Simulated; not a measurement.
# HfSrMo4, a composed functional: a self-consistent calculation at fixed positions

Program: an electronic-structure code (development build), plane waves with its own PAW datasets. The cell is a crystal's, with a point defect. It was generated, and needn't be a real material.

## Input

Lengths are in Å, energies in eV and positions fractional. Keys for the starting density, mixing and convergence are left out.

```yaml
crystal:
  lattice:
    - [-0.007332, 3.966206, 3.946607]
    - [3.946648, 0.075993, 3.863282]
    - [4.010982, 3.947215, 0.01166]
  atoms:
    - { symbol: Hf, position: [0.989712, 0.94355, 0.02959] }
    - { symbol: Sr, position: [0.233842, 0.28164, 0.208738] }
    - { symbol: Mo, position: [0.622271, 0.622062, 0.62809] }
    - { symbol: Mo, position: [0.112322, 0.646451, 0.622088] }
    - { symbol: Mo, position: [0.618841, 0.63069, 0.147446] }
    - { symbol: Mo, position: [0.644637, 0.110936, 0.577958] }
kpoints:
  mp_grid: { grid: [4, 4, 4], shift: [0.0, 0.5, 0.5] }
magnetization:
  spin_polarized: false
scf:
  occupations: { method: fermi_dirac }
  lower_state_search: "off"
hamiltonian:
  pseudopotentials: { kind: paw }
  xc:
    exchange: { pbe: { weight: 1.0, kappa: 1.004, mu: 0.1418 } }
    correlation: lda
basis:
  ecutwfc: 420
```

## Result

- Free energy: -39036.1896 eV per cell, -6506.0316 eV per atom (its zero depends on the PAW datasets)
- Energy extrapolated to zero smearing: -39036.0711 eV per cell
- Valence electrons: 92
- k-points at the start of the run: 32
- Spin: not polarised

Electrons near each atom are the smooth valence density's integral over a sphere (radii in Å: Hf 1.40, Sr 1.40, Mo 1.40). The spheres may overlap, only waves up to 11 Å⁻¹ are summed, and the values aren't ionic charges.

| Atom | Electrons |
|---|---|
| Hf 1 | 23.88 |
| Sr 2 | 8.33 |
| Mo 3 | 12.72 |
| Mo 4 | 12.72 |
| Mo 5 | 12.75 |
| Mo 6 | 12.75 |

Long-wave Fourier components of the smooth valence density, as its integral over the cell times exp(-iG·r), in electrons:

| h k l | d, Å | Re | Im |
|---|---|---|---|
| 1 0 0 | 4.584 | 8.14 | 10.7 |
| 1 1 1 | 4.572 | 5.44 | -3.48 |
| 0 0 1 | 4.553 | 4.68 | 0.91 |
| 0 1 0 | 4.455 | 5.52 | 17.4 |
| 0 1 1 | 3.982 | 10.6 | 2.23 |
| 1 0 1 | 3.917 | 15.9 | -4.54 |
| 1 1 0 | 3.898 | 13.5 | 8.74 |
| 1 1 2 | 2.813 | 19.7 | 8.24 |
| 1 0 -1 | 2.811 | 19.8 | -1.00 |
| 2 1 1 | 2.798 | 19.8 | 5.66 |
| 1 -1 0 | 2.772 | 20.1 | -2.97 |
| 1 2 1 | 2.760 | 18.0 | 3.87 |
| 0 1 -1 | 2.730 | 17.7 | 6.36 |
| 0 1 2 | 2.409 | 27.0 | 7.59 |

This state isn't known to be the ground state.
